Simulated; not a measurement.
# F2O4SeSRb2, r2SCAN: a self-consistent calculation at fixed positions

Program: an electronic-structure code (development build), plane waves with its own PAW datasets. The cell is a crystal's, with a point defect. It was generated, and needn't be a real material.

## Input

Lengths are in Å, energies in eV and positions fractional. Keys for the starting density, mixing and convergence are left out.

```yaml
crystal:
  lattice:
    - [7.459406, -0.035325, -0.171939]
    - [-0.02902, 6.057247, -0.092707]
    - [-1.576559, -0.066112, 4.621671]
  atoms:
    - { symbol: F, position: [0.878667, 0.256442, 0.764911] }
    - { symbol: F, position: [0.128615, 0.753818, 0.234411] }
    - { symbol: O, position: [0.698766, 0.036896, 0.333428] }
    - { symbol: O, position: [0.303231, 0.543178, 0.663641] }
    - { symbol: O, position: [0.303668, 0.96003, 0.66657] }
    - { symbol: O, position: [0.698376, 0.460624, 0.333459] }
    - { symbol: Se, position: [0.835891, 0.249386, 0.423431] }
    - { symbol: S, position: [0.174657, 0.756169, 0.576311] }
    - { symbol: Rb, position: [0.288199, 0.250587, 0.150088] }
    - { symbol: Rb, position: [0.717554, 0.756347, 0.836494] }
kpoints:
  mp_grid: { grid: [3, 3, 4], shift: [0.0, 0.0, 0.5] }
magnetization:
  spin_polarized: false
scf:
  occupations: { method: cold, width: 0.019 }
  lower_state_search: "off"
hamiltonian:
  pseudopotentials: { kind: paw }
  xc: r2scan
basis:
  ecutwfc: 500
```

## Result

- Free energy: -16833.7766 eV per cell, -1683.3777 eV per atom (its zero depends on the PAW datasets)
- Energy extrapolated to zero smearing: -16833.7766 eV per cell
- Valence electrons: 78
- k-points at the start of the run: 18
- Spin: not polarised

Electrons near each atom are the smooth valence density's integral over a sphere (radii in Å: F 0.96, O 0.95, Se 1.40, S 1.32, Rb 1.40). The spheres may overlap, only waves up to 11 Å⁻¹ are summed, and the values aren't ionic charges.

| Atom | Electrons |
|---|---|
| F 1 | 6.94 |
| F 2 | 6.85 |
| O 3 | 5.88 |
| O 4 | 5.76 |
| O 5 | 5.86 |
| O 6 | 5.83 |
| Se 7 | 18.15 |
| S 8 | 7.73 |
| Rb 9 | 7.45 |
| Rb 10 | 7.45 |

Long-wave Fourier components of the smooth valence density, as its integral over the cell times exp(-iG·r), in electrons:

| h k l | d, Å | Re | Im |
|---|---|---|---|
| 1 0 0 | 7.003 | 8.26 | 8.00 |
| 0 1 0 | 6.055 | 0.39 | -9.18 |
| 1 0 -1 | 4.636 | -10.4 | -5.22 |
| 1 -1 0 | 4.625 | -16.4 | 4.90 |
| 0 0 1 | 4.582 | -17.9 | -4.06 |
| 1 1 0 | 4.537 | 16.2 | -5.07 |
| 1 1 -1 | 3.715 | -26.9 | 8.52 |
| 0 1 -1 | 3.711 | 8.34 | 7.41 |
| 1 -1 -1 | 3.648 | 26.3 | -7.68 |
| 0 1 1 | 3.600 | -8.04 | 7.16 |
| 2 0 0 | 3.502 | -31.5 | 8.28 |
| 2 0 -1 | 3.406 | 21.3 | -8.83 |
| 1 0 1 | 3.343 | 2.04 | -8.63 |
| 2 -1 0 | 3.057 | -23.4 | -3.35 |

This state isn't known to be the ground state.
